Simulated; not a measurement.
# Ho3Ag3Ge3, LDA: a self-consistent calculation at fixed positions

Program: an electronic-structure code (development build), plane waves with its own PAW datasets. The cell matches entry 1509368 of the Crystallography Open Database, at 0.971 times its volume per atom.

## Input

Lengths are in Å, energies in eV and positions fractional. Keys for the starting density, mixing and convergence are left out.

```yaml
crystal:
  lattice:
    - [7.01649321, 0.0, 0.0]
    - [-3.5082466, 6.07646214, 0.0]
    - [0.0, 0.0, 4.14521847]
  atoms:
    - { symbol: Ho, position: [0.5828, 0.0, 0.0], spin: 4.0 }
    - { symbol: Ho, position: [0.4172, 0.4172, 0.0], spin: 4.0 }
    - { symbol: Ho, position: [0.0, 0.5828, 0.0], spin: 4.0 }
    - { symbol: Ag, position: [0.3333, 0.6667, 0.5] }
    - { symbol: Ag, position: [0.6667, 0.3333, 0.5] }
    - { symbol: Ag, position: [0.0, 0.0, 0.0] }
    - { symbol: Ge, position: [0.2459, 0.0, 0.5] }
    - { symbol: Ge, position: [0.7541, 0.7541, 0.5] }
    - { symbol: Ge, position: [0.0, 0.2459, 0.5] }
kpoints:
  mp_grid: { grid: [3, 3, 4], shift: [0.0, 0.0, 0.5] }
magnetization:
  spin_polarized: true
scf:
  occupations: { method: fermi_dirac }
hamiltonian:
  pseudopotentials: { kind: paw }
  xc: lda
basis:
  ecutwfc: 420
```

## Result

- Free energy: -68324.1417 eV per cell, -7591.5713 eV per atom (its zero depends on the PAW datasets)
- Energy extrapolated to zero smearing: -68323.5582 eV per cell
- Valence electrons: 162
- k-points at the start of the run: 8
- Spin: collinear
- Total spin moment of the cell: about 10.8 μB

Electrons near each atom are the smooth valence density's integral over a sphere (radii in Å: Ho 1.40, Ag 1.40, Ge 1.40). The spheres may overlap, only waves up to 11 Å⁻¹ are summed, and the values aren't ionic charges. The spin moments are the program's own, from other spheres that don't overlap.

| Atom | Electrons | Spin moment, μB |
|---|---|---|
| Ho 1 | 18.98 | 3.55 |
| Ho 2 | 18.98 | 3.55 |
| Ho 3 | 18.98 | 3.55 |
| Ag 4 | 18.38 | 0.01 |
| Ag 5 | 18.38 | 0.01 |
| Ag 6 | 18.39 | 0.00 |
| Ge 7 | 12.98 | 0.00 |
| Ge 8 | 12.98 | 0.00 |
| Ge 9 | 12.98 | 0.00 |

Long-wave Fourier components of the smooth valence density, as its integral over the cell times exp(-iG·r), in electrons:

| h k l | d, Å | Re | Im |
|---|---|---|---|
| 0 1 0 | 6.077 | -0.34 | 0.00 |
| 1 0 0 | 6.077 | -0.34 | 0.00 |
| 1 -1 0 | 6.077 | -0.36 | 0.00 |
| 0 0 1 | 4.145 | -0.40 | 0.00 |
| 1 1 0 | 3.508 | 13.6 | 7.15 |
| 1 -2 0 | 3.508 | 13.6 | 7.15 |
| 2 -1 0 | 3.508 | 13.6 | -7.15 |
| 0 1 1 | 3.424 | 5.78 | 0.00 |
| 0 1 -1 | 3.424 | 5.78 | 0.00 |
| 1 0 1 | 3.424 | 5.78 | 0.00 |
| 1 0 -1 | 3.424 | 5.78 | 0.00 |
| 1 -1 1 | 3.424 | 5.80 | 0.00 |
| 1 -1 -1 | 3.424 | 5.80 | 0.00 |
| 0 2 0 | 3.038 | 17.6 | 0.00 |

This state isn't known to be the ground state. An open f shell has many self-consistent states, and a run often ends in a higher one.
